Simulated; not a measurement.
# Pd4Cd8, r2SCAN +U: a self-consistent calculation at fixed positions

Program: an electronic-structure code (development build), plane waves with its own PAW datasets. The cell is a known structure type with other elements put in, then strained and with its atoms displaced. It was generated, and needn't be a real material.

## Input

Lengths are in Å, energies in eV and positions fractional. Keys for the starting density, mixing and convergence are left out.

```yaml
crystal:
  lattice:
    - [-6.757315, 0.030204, 5.362671]
    - [3.385508, -3.35556, 2.670638]
    - [3.364708, 3.344164, 2.68283]
  atoms:
    - { symbol: Pd, position: [0.127311, 0.121897, 0.08538], spin: 1.0 }
    - { symbol: Pd, position: [0.633506, 0.640708, 0.599433], spin: 1.0 }
    - { symbol: Pd, position: [0.375393, 0.371366, 0.354092], spin: 1.0 }
    - { symbol: Pd, position: [0.882071, 0.830847, 0.831778], spin: 1.0 }
    - { symbol: Cd, position: [0.444075, 0.975959, 0.260235] }
    - { symbol: Cd, position: [0.897741, 0.432648, 0.763] }
    - { symbol: Cd, position: [0.336855, 0.487077, 0.765704] }
    - { symbol: Cd, position: [0.834725, 0.046602, 0.351804] }
    - { symbol: Cd, position: [0.091023, 0.558035, 0.233308] }
    - { symbol: Cd, position: [0.587864, 0.084878, 0.773154] }
    - { symbol: Cd, position: [0.121194, 0.932155, 0.668206] }
    - { symbol: Cd, position: [0.687574, 0.48322, 0.191223] }
kpoints:
  mp_grid: { grid: [2, 4, 4], shift: [0.5, 0.0, 0.0] }
magnetization:
  spin_polarized: true
scf:
  occupations: { method: fermi_dirac, width: 0.0772 }
hamiltonian:
  pseudopotentials: { kind: paw }
  xc: r2scan
  hubbard:
    sites: [{ species: Pd, l: d, u: 2.9, j: 0.44 }]
    projectors: all-electron-ortho-atomic
basis:
  ecutwfc: 500
```

## Result

- Free energy: -94087.5649 eV per cell, -7840.6304 eV per atom (its zero depends on the PAW datasets)
- Energy extrapolated to zero smearing: -94087.5411 eV per cell
- Valence electrons: 232
- k-points at the start of the run: 16
- Spin: collinear, with every site's spin moment under 0.01 μB

Electrons near each atom are the smooth valence density's integral over a sphere (radii in Å: Pd 1.40, Cd 1.40). The spheres may overlap, only waves up to 11 Å⁻¹ are summed, and the values aren't ionic charges.

| Atom | Electrons |
|---|---|
| Pd 1 | 17.35 |
| Pd 2 | 17.53 |
| Pd 3 | 17.45 |
| Pd 4 | 17.82 |
| Cd 5 | 18.77 |
| Cd 6 | 18.94 |
| Cd 7 | 18.72 |
| Cd 8 | 18.79 |
| Cd 9 | 18.71 |
| Cd 10 | 18.68 |
| Cd 11 | 18.91 |
| Cd 12 | 18.73 |

Long-wave Fourier components of the smooth valence density, as its integral over the cell times exp(-iG·r), in electrons:

| h k l | d, Å | Re | Im |
|---|---|---|---|
| 1 0 0 | 8.400 | 4.38 | 8.96 |
| 0 1 0 | 5.238 | -3.89 | -4.60 |
| 0 0 1 | 5.232 | -7.30 | 4.47 |
| 1 -1 0 | 4.771 | 18.4 | -9.99 |
| 1 0 -1 | 4.742 | 29.0 | -13.1 |
| 2 0 0 | 4.200 | 4.29 | -2.24 |
| 0 1 1 | 4.195 | -17.5 | -6.74 |
| 1 0 1 | 4.192 | 3.80 | 4.55 |
| 1 1 0 | 4.177 | -2.75 | 10.9 |
| 1 -1 -1 | 4.149 | -12.7 | -17.5 |
| 2 -1 0 | 3.541 | 8.22 | -13.0 |
| 2 0 -1 | 3.519 | 6.61 | -11.1 |
| 1 1 1 | 3.452 | -19.5 | 0.61 |
| 2 -1 -1 | 3.377 | -17.7 | -13.8 |

This state isn't known to be the ground state.
